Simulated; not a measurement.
# O6Rb2Na4B2, a composed functional: a self-consistent calculation at fixed positions

Program: an electronic-structure code (development build), plane waves with its own PAW datasets. The cell is strained, with displaced atoms. It was generated, and needn't be a real material.

## Input

Lengths are in Å, energies in eV and positions fractional. Keys for the starting density, mixing and convergence are left out.

```yaml
crystal:
  lattice:
    - [6.283151, 0.195279, 0.078353]
    - [0.180855, 5.742096, 0.038402]
    - [0.070892, 0.037516, 5.776413]
  atoms:
    - { symbol: O, position: [0.250798, 0.955343, 0.648812] }
    - { symbol: O, position: [0.247666, 0.536686, 0.646809] }
    - { symbol: O, position: [0.756087, 0.046741, 0.342385] }
    - { symbol: O, position: [0.753961, 0.465481, 0.347086] }
    - { symbol: Rb, position: [0.757586, 0.747182, 0.879144] }
    - { symbol: Rb, position: [0.256581, 0.242064, 0.117384] }
    - { symbol: O, position: [0.249161, 0.757717, 0.037964] }
    - { symbol: O, position: [0.749335, 0.251247, 0.966064] }
    - { symbol: Na, position: [0.476541, 0.742199, 0.355457] }
    - { symbol: Na, position: [0.018773, 0.754632, 0.364729] }
    - { symbol: Na, position: [0.984876, 0.25424, 0.638841] }
    - { symbol: Na, position: [0.513175, 0.25551, 0.639589] }
    - { symbol: B, position: [0.253846, 0.754198, 0.782501] }
    - { symbol: B, position: [0.754704, 0.254915, 0.216053] }
kpoints:
  mp_grid: { grid: [3, 3, 3], shift: [0.0, 0.0, 0.0] }
magnetization:
  spin_polarized: false
scf:
  occupations: { method: gaussian, width: 0.1292 }
  lower_state_search: "off"
hamiltonian:
  pseudopotentials: { kind: paw }
  xc: { exchange: { pbe: 0.4, rpbe: 0.6 }, correlation: vwn5 }
basis:
  ecutwfc: 420
```

## Result

- Free energy: -16420.2597 eV per cell, -1172.8757 eV per atom (its zero depends on the PAW datasets)
- Energy extrapolated to zero smearing: -16420.2597 eV per cell
- Valence electrons: 96
- k-points at the start of the run: 14
- Spin: not polarised

Electrons near each atom are the smooth valence density's integral over a sphere (radii in Å: O 0.95, Rb 1.40, Na 1.40, B 1.15). The spheres may overlap, only waves up to 11 Å⁻¹ are summed, and the values aren't ionic charges.

| Atom | Electrons |
|---|---|
| O 1 | 5.87 |
| O 2 | 5.79 |
| O 3 | 5.85 |
| O 4 | 5.82 |
| Rb 5 | 7.49 |
| Rb 6 | 7.49 |
| O 7 | 5.78 |
| O 8 | 5.80 |
| Na 9 | 8.39 |
| Na 10 | 8.40 |
| Na 11 | 8.38 |
| Na 12 | 8.38 |
| B 13 | 4.60 |
| B 14 | 4.83 |

Long-wave Fourier components of the smooth valence density, as its integral over the cell times exp(-iG·r), in electrons:

| h k l | d, Å | Re | Im |
|---|---|---|---|
| 1 0 0 | 6.272 | 0.52 | -0.69 |
| 0 0 1 | 5.775 | -11.5 | -0.39 |
| 0 1 0 | 5.733 | -0.42 | 0.00 |
| 1 1 0 | 4.370 | 12.1 | -0.39 |
| 1 0 1 | 4.301 | 7.68 | 1.02 |
| 1 0 -1 | 4.198 | -8.77 | 0.55 |
| 1 -1 0 | 4.106 | -10.9 | -1.26 |
| 0 1 1 | 4.093 | 10.9 | -0.68 |
| 0 1 -1 | 4.044 | -8.92 | 0.30 |
| 1 1 1 | 3.529 | -2.69 | -1.63 |
| 1 1 -1 | 3.442 | -1.63 | 0.89 |
| 1 -1 1 | 3.358 | 1.57 | -0.27 |
| 1 -1 -1 | 3.335 | 1.07 | -0.73 |
| 2 0 0 | 3.136 | -13.5 | 1.90 |

This state isn't known to be the ground state.
